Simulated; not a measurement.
# SeLi, r2SCAN: a self-consistent calculation at fixed positions

Program: an electronic-structure code (development build), plane waves with its own PAW datasets. The cell is a known structure type with other elements put in, then strained and with its atoms displaced. It was generated, and needn't be a real material.

## Input

Lengths are in Å, energies in eV and positions fractional. Keys for the starting density, mixing and convergence are left out.

```yaml
crystal:
  lattice:
    - [-0.03708, 2.399255, 2.482756]
    - [2.452878, -0.080165, 2.525841]
    - [2.471995, 2.461456, -0.099282]
  atoms:
    - { symbol: Se, position: [0.491223, 0.519953, 0.536116] }
    - { symbol: Li, position: [0.006338, 0.977341, 0.973513] }
kpoints:
  mp_grid: { grid: [6, 6, 6], shift: [0.0, 0.5, 0.5] }
magnetization:
  spin_polarized: false
scf:
  occupations: { method: methfessel_paxton, width: 0.0317 }
  lower_state_search: "off"
hamiltonian:
  pseudopotentials: { kind: paw }
  xc: r2scan
basis:
  ecutwfc: 500
```

## Result

- Free energy: -5684.2886 eV per cell, -2842.1443 eV per atom (its zero depends on the PAW datasets)
- Energy extrapolated to zero smearing: -5684.2886 eV per cell
- Valence electrons: 19
- k-points at the start of the run: 108
- Spin: not polarised

Electrons near each atom are the smooth valence density's integral over a sphere (radii in Å: Se 1.40, Li 1.40). The spheres may overlap, only waves up to 11 Å⁻¹ are summed, and the values aren't ionic charges.

| Atom | Electrons |
|---|---|
| Se 1 | 14.97 |
| Li 2 | 3.26 |

Long-wave Fourier components of the smooth valence density, as its integral over the cell times exp(-iG·r), in electrons:

| h k l | d, Å | Re | Im |
|---|---|---|---|
| 0 0 1 | 2.955 | -8.67 | 2.75 |
| 0 1 0 | 2.927 | -8.80 | 1.61 |
| 1 0 0 | 2.861 | -8.71 | -0.66 |
| 1 1 1 | 2.805 | -8.24 | 3.56 |
| 1 1 0 | 2.550 | 11.3 | -0.50 |
| 0 1 1 | 2.481 | 10.4 | -2.74 |
| 1 0 1 | 2.467 | 10.9 | -1.39 |
| 0 1 -1 | 1.826 | 8.40 | 0.68 |
| 1 0 -1 | 1.799 | 8.01 | 1.65 |
| 1 2 1 | 1.758 | 7.45 | -2.24 |
| 1 -1 0 | 1.756 | 7.98 | 0.97 |
| 1 1 2 | 1.742 | 7.05 | -2.79 |
| 2 1 1 | 1.725 | 7.79 | -1.29 |
| 1 1 -1 | 1.563 | -4.54 | -1.03 |

This state isn't known to be the ground state.
